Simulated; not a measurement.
# GaMn3N, PBE0: a self-consistent calculation at fixed positions

Program: an electronic-structure code (development build), plane waves with its own PAW datasets. The cell is strained, with displaced atoms. It was generated, and needn't be a real material.

## Input

Lengths are in Å, energies in eV and positions fractional. Keys for the starting density, mixing and convergence are left out.

```yaml
crystal:
  lattice:
    - [3.778057, 0.049169, -0.046592]
    - [0.049169, 3.882066, -0.011247]
    - [-0.046592, -0.011247, 3.839956]
  atoms:
    - { symbol: Ga, position: [0.967962, 0.003427, 0.002781], spin: 0.0 }
    - { symbol: Mn, position: [0.013289, 0.44661, 0.492545], spin: 4.5 }
    - { symbol: Mn, position: [0.509228, 0.012969, 0.467626], spin: 4.5 }
    - { symbol: Mn, position: [0.464447, 0.526672, 0.028462], spin: 4.5 }
    - { symbol: "N", position: [0.503492, 0.472122, 0.539484], spin: 0.0 }
kpoints:
  mp_grid: { grid: [5, 5, 5], shift: [0, 0, 0] }
magnetization:
  spin_polarized: true
scf:
  occupations: { method: fermi_dirac }
hamiltonian:
  pseudopotentials: { kind: paw }
  xc: pbe0
basis:
  ecutwfc: 420
```

## Result

- Free energy: -15861.7296 eV per cell, -3172.3459 eV per atom (its zero depends on the PAW datasets)
- Energy extrapolated to zero smearing: -15861.7194 eV per cell
- Valence electrons: 63
- k-points at the start of the run: 63
- Spin: collinear
- Total spin moment of the cell: about 3.5 μB

Electrons near each atom are the smooth valence density's integral over a sphere (radii in Å: Ga 1.40, Mn 1.40, N 1.02). The spheres may overlap, only waves up to 11 Å⁻¹ are summed, and the values aren't ionic charges. The spin moments are the program's own, from other spheres that don't overlap.

| Atom | Electrons | Spin moment, μB |
|---|---|---|
| Ga 1 | 12.45 | -0.07 |
| Mn 2 | 15.25 | -3.04 |
| Mn 3 | 15.21 | 2.96 |
| Mn 4 | 15.11 | 3.15 |
| N 5 | 5.38 | -0.03 |

Long-wave Fourier components of the smooth valence density, as the integral over the cell of the density times exp(-iG·r), in electrons:

| h k l | d, Å | Re | Im |
|---|---|---|---|
| 0 1 0 | 3.881 | -4.62 | -3.82 |
| 0 0 1 | 3.839 | -5.27 | -4.29 |
| 1 0 0 | 3.776 | -5.32 | -0.78 |
| 1 1 0 | 2.742 | 2.22 | 1.49 |
| 0 1 -1 | 2.737 | 1.66 | 6.77 |
| 1 0 -1 | 2.725 | 2.23 | -2.50 |
| 0 1 1 | 2.722 | 1.91 | 5.22 |
| 1 -1 0 | 2.673 | 1.80 | 8.67 |
| 1 0 1 | 2.660 | 1.62 | 2.05 |
| 1 1 -1 | 2.254 | 29.4 | 1.28 |
| 1 1 1 | 2.209 | 29.2 | 3.36 |
| 1 -1 -1 | 2.208 | 27.1 | 0.93 |
| 1 -1 1 | 2.180 | 28.5 | 3.18 |
| 0 2 0 | 1.940 | 28.4 | 1.35 |

This state isn't known to be the ground state.
